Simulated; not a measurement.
# Ga2N2, a composed functional: a self-consistent calculation at fixed positions

Program: an electronic-structure code (development build), plane waves with its own PAW datasets. The cell matches entry 9011658 of the Crystallography Open Database, at 0.976 times its volume per atom.

## Input

Lengths are in Å, energies in eV and positions fractional. Keys for the starting density, mixing and convergence are left out.

```yaml
crystal:
  lattice:
    - [3.16470235, 0.0, 0.0]
    - [-1.58235118, 2.7407116, 0.0]
    - [0.0, 0.0, 5.14784969]
  atoms:
    - { symbol: Ga, position: [0.66667, 0.33333, 0.0] }
    - { symbol: Ga, position: [0.33334, 0.66667, 0.5] }
    - { symbol: "N", position: [0.66667, 0.33333, 0.375] }
    - { symbol: "N", position: [0.33334, 0.66667, 0.875] }
kpoints:
  mp_grid: { grid: [7, 7, 4], shift: [0.0, 0.0, 0.0] }
magnetization:
  spin_polarized: false
scf:
  occupations: { method: fermi_dirac, width: 0.1226 }
  lower_state_search: "off"
hamiltonian:
  pseudopotentials: { kind: paw }
  xc:
    exchange: { pbe: { weight: 1.0, kappa: 1.03, mu: 0.1862 } }
    correlation: pbe
basis:
  ecutwfc: 420
```

## Result

- Free energy: -8305.4282 eV per cell, -2076.3570 eV per atom (its zero depends on the PAW datasets)
- Energy extrapolated to zero smearing: -8305.4282 eV per cell
- Valence electrons: 36
- k-points at the start of the run: 24
- Spin: not polarised

Electrons near each atom are the smooth valence density's integral over a sphere (radii in Å: Ga 1.40, N 1.02). The spheres may overlap, only waves up to 11 Å⁻¹ are summed, and the values aren't ionic charges.

| Atom | Electrons |
|---|---|
| Ga 1 | 13.07 |
| Ga 2 | 13.07 |
| N 3 | 5.03 |
| N 4 | 5.03 |

Long-wave Fourier components of the smooth valence density, as its integral over the cell times exp(-iG·r), in electrons:

| h k l | d, Å | Re | Im |
|---|---|---|---|
| 0 1 0 | 2.741 | -11.9 | 0.00 |
| 1 0 0 | 2.741 | -11.9 | 0.00 |
| 1 -1 0 | 2.741 | -11.9 | 0.00 |
| 0 0 2 | 2.574 | 16.6 | 6.11 |
| 0 1 1 | 2.419 | -3.45 | -10.4 |
| 0 1 -1 | 2.419 | 3.45 | -10.4 |
| 1 0 1 | 2.419 | 3.45 | 10.4 |
| 1 0 -1 | 2.419 | -3.45 | 10.4 |
| 1 -1 1 | 2.419 | -3.45 | -10.4 |
| 1 -1 -1 | 2.419 | 3.45 | -10.4 |
| 0 1 2 | 1.876 | -6.66 | -1.80 |
| 0 1 -2 | 1.876 | -6.66 | 1.80 |
| 1 0 2 | 1.876 | -6.66 | -1.80 |
| 1 0 -2 | 1.876 | -6.66 | 1.80 |

This state isn't known to be the ground state.
